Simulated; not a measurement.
# Bi3Cu3S6, a composed functional: a self-consistent calculation at fixed positions

Program: an electronic-structure code (development build), plane waves with its own PAW datasets. The cell is a slab in vacuum. It was generated, and needn't be a real material.

## Input

Lengths are in Å, energies in eV and positions fractional. Keys for the starting density, mixing and convergence are left out.

```yaml
crystal:
  lattice:
    - [3.473794, 0.0, 0.0]
    - [-0.032525, 6.869135, 0.0]
    - [0.0, 0.0, 16.703241]
  atoms:
    - { symbol: Bi, position: [0.261902, 0.985427, 0.091584] }
    - { symbol: Bi, position: [0.85023, 0.990877, 0.274733] }
    - { symbol: Bi, position: [0.367543, 0.996077, 0.453787] }
    - { symbol: Cu, position: [0.235211, 0.501638, 0.084182] }
    - { symbol: Cu, position: [0.789927, 0.504985, 0.276401] }
    - { symbol: Cu, position: [0.34191, 0.506009, 0.450844] }
    - { symbol: S, position: [0.80868, 0.249629, 0.143415] }
    - { symbol: S, position: [0.315783, 0.243868, 0.336197] }
    - { symbol: S, position: [0.862126, 0.248015, 0.509489] }
    - { symbol: S, position: [0.758146, 0.767743, 0.032756] }
    - { symbol: S, position: [0.328277, 0.760142, 0.206093] }
    - { symbol: S, position: [0.806082, 0.765727, 0.394651] }
kpoints:
  mp_grid: { grid: [5, 3, 1], shift: [0.0, 0.0, 0.0] }
magnetization:
  spin_polarized: false
scf:
  occupations: { method: fermi_dirac }
  lower_state_search: "off"
hamiltonian:
  pseudopotentials: { kind: paw }
  xc: { exchange: b88, correlation: pbe }
basis:
  ecutwfc: 420
```

## Result

- Free energy: -62653.4803 eV per cell, -5221.1234 eV per atom (its zero depends on the PAW datasets)
- Energy extrapolated to zero smearing: -62653.4368 eV per cell
- Valence electrons: 138
- k-points at the start of the run: 8
- Spin: not polarised

Electrons near each atom are the smooth valence density's integral over a sphere (radii in Å: Bi 1.40, Cu 1.40, S 1.32). The spheres may overlap, only waves up to 11 Å⁻¹ are summed, and the values aren't ionic charges.

| Atom | Electrons |
|---|---|
| Bi 1 | 13.03 |
| Bi 2 | 12.97 |
| Bi 3 | 12.97 |
| Cu 4 | 18.13 |
| Cu 5 | 18.11 |
| Cu 6 | 18.12 |
| S 7 | 5.37 |
| S 8 | 5.42 |
| S 9 | 5.31 |
| S 10 | 5.42 |
| S 11 | 5.49 |
| S 12 | 5.55 |

Long-wave Fourier components of the smooth valence density, as its integral over the cell times exp(-iG·r), in electrons:

| h k l | d, Å | Re | Im |
|---|---|---|---|
| 0 0 1 | 16.703 | -11.3 | -79.9 |
| 0 0 2 | 8.352 | 13.8 | -1.11 |
| 0 1 0 | 6.869 | -13.4 | 3.49 |
| 0 1 1 | 6.353 | 4.33 | 15.1 |
| 0 1 -1 | 6.353 | -2.13 | -1.03 |
| 0 0 3 | 5.568 | -8.61 | -31.6 |
| 0 1 2 | 5.305 | -3.55 | -0.79 |
| 0 1 -2 | 5.305 | -1.40 | 1.19 |
| 0 1 3 | 4.325 | 1.97 | 11.2 |
| 0 1 -3 | 4.325 | -3.90 | -0.13 |
| 0 0 4 | 4.176 | 14.3 | -12.7 |
| 0 1 4 | 3.568 | -7.83 | 7.34 |
| 0 1 -4 | 3.568 | -0.56 | -1.43 |
| 1 0 0 | 3.474 | -2.79 | -15.6 |

This state isn't known to be the ground state.
